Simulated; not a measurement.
# Sc10Pb6, r2SCAN: a self-consistent calculation at fixed positions

Program: an electronic-structure code (development build), plane waves with its own PAW datasets. The cell is strained, with displaced atoms. It was generated, and needn't be a real material.

## Input

Lengths are in Å, energies in eV and positions fractional. Keys for the starting density, mixing and convergence are left out.

```yaml
crystal:
  lattice:
    - [8.758825, 0.035974, 0.334537]
    - [-4.348258, 7.616372, -0.284582]
    - [0.243307, -0.098521, 6.049129]
  atoms:
    - { symbol: Sc, position: [0.336566, 0.67147, 0.998461] }
    - { symbol: Sc, position: [0.675972, 0.339139, 0.511393] }
    - { symbol: Sc, position: [0.673758, 0.336396, 0.002401] }
    - { symbol: Sc, position: [0.335484, 0.667275, 0.504828] }
    - { symbol: Pb, position: [0.60567, 0.003355, 0.248292] }
    - { symbol: Pb, position: [0.601534, 0.598334, 0.753294] }
    - { symbol: Pb, position: [0.001094, 0.601528, 0.24888] }
    - { symbol: Pb, position: [0.390337, 0.997121, 0.748161] }
    - { symbol: Pb, position: [0.390671, 0.389063, 0.249743] }
    - { symbol: Pb, position: [0.017262, 0.398025, 0.744667] }
    - { symbol: Sc, position: [0.238496, 0.999789, 0.248863] }
    - { symbol: Sc, position: [0.232939, 0.235152, 0.755763] }
    - { symbol: Sc, position: [0.00584, 0.238481, 0.249965] }
    - { symbol: Sc, position: [0.755556, 0.000263, 0.746052] }
    - { symbol: Sc, position: [0.758899, 0.756385, 0.25054] }
    - { symbol: Sc, position: [0.99152, 0.75968, 0.742787] }
kpoints:
  mp_grid: { grid: [3, 3, 3], shift: [0.0, 0.5, 0.0] }
magnetization:
  spin_polarized: false
scf:
  occupations: { method: fermi_dirac }
  lower_state_search: "off"
hamiltonian:
  pseudopotentials: { kind: paw }
  xc: r2scan
basis:
  ecutwfc: 500
```

## Result

- Free energy: -92939.8921 eV per cell, -5808.7433 eV per atom (its zero depends on the PAW datasets)
- Energy extrapolated to zero smearing: -92939.6889 eV per cell
- Valence electrons: 194
- k-points at the start of the run: 14
- Spin: not polarised

Electrons near each atom are the smooth valence density's integral over a sphere (radii in Å: Sc 1.40, Pb 1.40). The spheres may overlap, only waves up to 11 Å⁻¹ are summed, and the values aren't ionic charges.

| Atom | Electrons |
|---|---|
| Sc 1 | 9.48 |
| Sc 2 | 9.47 |
| Sc 3 | 9.46 |
| Sc 4 | 9.49 |
| Pb 5 | 12.26 |
| Pb 6 | 12.29 |
| Pb 7 | 12.27 |
| Pb 8 | 12.26 |
| Pb 9 | 12.27 |
| Pb 10 | 12.29 |
| Sc 11 | 9.30 |
| Sc 12 | 9.33 |
| Sc 13 | 9.31 |
| Sc 14 | 9.29 |
| Sc 15 | 9.29 |
| Sc 16 | 9.30 |

Long-wave Fourier components of the smooth valence density, as its integral over the cell times exp(-iG·r), in electrons:

| h k l | d, Å | Re | Im |
|---|---|---|---|
| 0 1 0 | 7.631 | -12.4 | -0.37 |
| 1 0 0 | 7.616 | -11.1 | -1.30 |
| 1 -1 0 | 7.550 | -11.2 | 0.73 |
| 0 0 1 | 6.033 | -0.31 | 0.87 |
| 1 -1 1 | 4.918 | -0.15 | 0.18 |
| 1 0 1 | 4.855 | -0.62 | -0.85 |
| 0 1 -1 | 4.809 | 0.79 | 0.24 |
| 0 1 1 | 4.660 | -0.39 | -0.89 |
| 1 0 -1 | 4.613 | -1.36 | 0.18 |
| 1 -1 -1 | 4.532 | 1.12 | -0.38 |
| 1 1 0 | 4.416 | -9.85 | -1.58 |
| 1 -2 0 | 4.377 | -9.42 | 0.75 |
| 2 -1 0 | 4.369 | -5.58 | -0.32 |
| 0 2 0 | 3.816 | -0.55 | 0.03 |

This state isn't known to be the ground state.
